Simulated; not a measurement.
# Ce2InRbF6, PBE: a self-consistent calculation at fixed positions

Program: an electronic-structure code (development build), plane waves with its own PAW datasets. The cell is a known structure type with other elements put in, then strained and with its atoms displaced. It was generated, and needn't be a real material.

## Input

Lengths are in Å, energies in eV and positions fractional. Keys for the starting density, mixing and convergence are left out.

```yaml
crystal:
  lattice:
    - [0.094991, 4.462478, 4.357835]
    - [4.269262, 0.08426, 4.368566]
    - [4.319491, 4.523439, 0.034031]
  atoms:
    - { symbol: Ce, position: [0.251606, 0.247301, 0.253161] }
    - { symbol: Ce, position: [0.75497, 0.744078, 0.74912] }
    - { symbol: In, position: [0.007465, 0.988419, 0.997536] }
    - { symbol: Rb, position: [0.508151, 0.497346, 0.500291] }
    - { symbol: F, position: [0.773105, 0.22398, 0.235775] }
    - { symbol: F, position: [0.242444, 0.776586, 0.22627] }
    - { symbol: F, position: [0.232368, 0.763259, 0.768724] }
    - { symbol: F, position: [0.765429, 0.234483, 0.755502] }
    - { symbol: F, position: [0.235845, 0.228511, 0.781744] }
    - { symbol: F, position: [0.766446, 0.77451, 0.227105] }
kpoints:
  mp_grid: { grid: [4, 4, 4], shift: [0.5, 0.5, 0.5] }
magnetization:
  spin_polarized: false
scf:
  occupations: { method: fermi_dirac }
  lower_state_search: "off"
hamiltonian:
  pseudopotentials: { kind: paw }
  xc: pbe
basis:
  ecutwfc: 420
```

## Result

- Free energy: -26867.2622 eV per cell, -2686.7262 eV per atom (its zero depends on the PAW datasets)
- Energy extrapolated to zero smearing: -26866.7711 eV per cell
- Valence electrons: 88
- k-points at the start of the run: 32
- Spin: not polarised

Electrons near each atom are the smooth valence density's integral over a sphere (radii in Å: Ce 1.40, In 1.40, Rb 1.40, F 0.96). The spheres may overlap, only waves up to 11 Å⁻¹ are summed, and the values aren't ionic charges.

| Atom | Electrons |
|---|---|
| Ce 1 | 9.33 |
| Ce 2 | 9.33 |
| In 3 | 12.17 |
| Rb 4 | 7.83 |
| F 5 | 6.75 |
| F 6 | 6.72 |
| F 7 | 6.78 |
| F 8 | 6.72 |
| F 9 | 6.73 |
| F 10 | 6.75 |

Long-wave Fourier components of the smooth valence density, as its integral over the cell times exp(-iG·r), in electrons:

| h k l | d, Å | Re | Im |
|---|---|---|---|
| 1 1 1 | 5.100 | 6.45 | 0.64 |
| 0 0 1 | 5.046 | 8.12 | 0.17 |
| 0 1 0 | 4.971 | 8.54 | 0.61 |
| 1 0 0 | 4.952 | 7.60 | -0.21 |
| 1 0 1 | 4.449 | 13.6 | -1.45 |
| 1 1 0 | 4.346 | 13.9 | -0.31 |
| 0 1 1 | 4.245 | 13.9 | 0.15 |
| 1 1 2 | 3.124 | 11.2 | -1.15 |
| 2 1 1 | 3.117 | 11.2 | 0.13 |
| 0 1 -1 | 3.101 | 11.7 | 2.26 |
| 1 2 1 | 3.053 | 10.9 | 0.69 |
| 1 -1 0 | 3.021 | 10.8 | -1.11 |
| 1 0 -1 | 3.021 | 10.9 | -1.89 |
| 2 1 2 | 2.697 | 1.77 | 0.29 |

This state isn't known to be the ground state.
